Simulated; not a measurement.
# Bi2Ru2, r2SCAN: a self-consistent calculation at fixed positions

Program: an electronic-structure code (development build), plane waves with its own PAW datasets. The cell is a known structure type with other elements put in, then strained and with its atoms displaced. It was generated, and needn't be a real material.

## Input

Lengths are in Å, energies in eV and positions fractional. Keys for the starting density, mixing and convergence are left out.

```yaml
crystal:
  lattice:
    - [3.872844, -0.013759, 0.021421]
    - [-1.948338, 3.399937, 0.00702]
    - [0.034518, 0.032991, 6.300517]
  atoms:
    - { symbol: Bi, position: [0.347322, 0.657902, 0.983317] }
    - { symbol: Bi, position: [0.655403, 0.315753, 0.507212] }
    - { symbol: Ru, position: [0.348115, 0.663494, 0.377316] }
    - { symbol: Ru, position: [0.668178, 0.328706, 0.889408] }
kpoints:
  mp_grid: { grid: [5, 5, 3], shift: [0.0, 0.5, 0.0] }
magnetization:
  spin_polarized: false
scf:
  occupations: { method: fermi_dirac }
  lower_state_search: "off"
hamiltonian:
  pseudopotentials: { kind: paw }
  xc: r2scan
basis:
  ecutwfc: 500
```

## Result

- Free energy: -36596.2793 eV per cell, -9149.0698 eV per atom (its zero depends on the PAW datasets)
- Energy extrapolated to zero smearing: -36596.2419 eV per cell
- Valence electrons: 62
- k-points at the start of the run: 38
- Spin: not polarised

Electrons near each atom are the smooth valence density's integral over a sphere (radii in Å: Bi 1.40, Ru 1.40). The spheres may overlap, only waves up to 11 Å⁻¹ are summed, and the values aren't ionic charges.

| Atom | Electrons |
|---|---|
| Bi 1 | 13.66 |
| Bi 2 | 13.54 |
| Ru 3 | 15.80 |
| Ru 4 | 16.08 |

Long-wave Fourier components of the smooth valence density, as its integral over the cell times exp(-iG·r), in electrons:

| h k l | d, Å | Re | Im |
|---|---|---|---|
| 0 0 1 | 6.300 | 0.65 | 1.10 |
| 0 1 0 | 3.393 | -19.2 | -0.99 |
| 1 -1 0 | 3.374 | -18.0 | 1.46 |
| 1 0 0 | 3.353 | -21.4 | 0.70 |
| 0 0 2 | 3.150 | 18.5 | 21.2 |
| 0 1 1 | 3.000 | 9.92 | 1.13 |
| 1 -1 1 | 2.980 | 11.1 | 0.02 |
| 1 0 1 | 2.978 | -10.3 | -0.51 |
| 0 1 -1 | 2.974 | -11.9 | 1.22 |
| 1 -1 -1 | 2.969 | -10.9 | 2.23 |
| 1 0 -1 | 2.942 | 10.7 | -0.83 |
| 0 1 2 | 2.321 | -7.37 | -9.15 |
| 1 0 2 | 2.313 | -5.99 | -7.10 |
| 1 -1 2 | 2.308 | -7.89 | -7.41 |

This state isn't known to be the ground state.
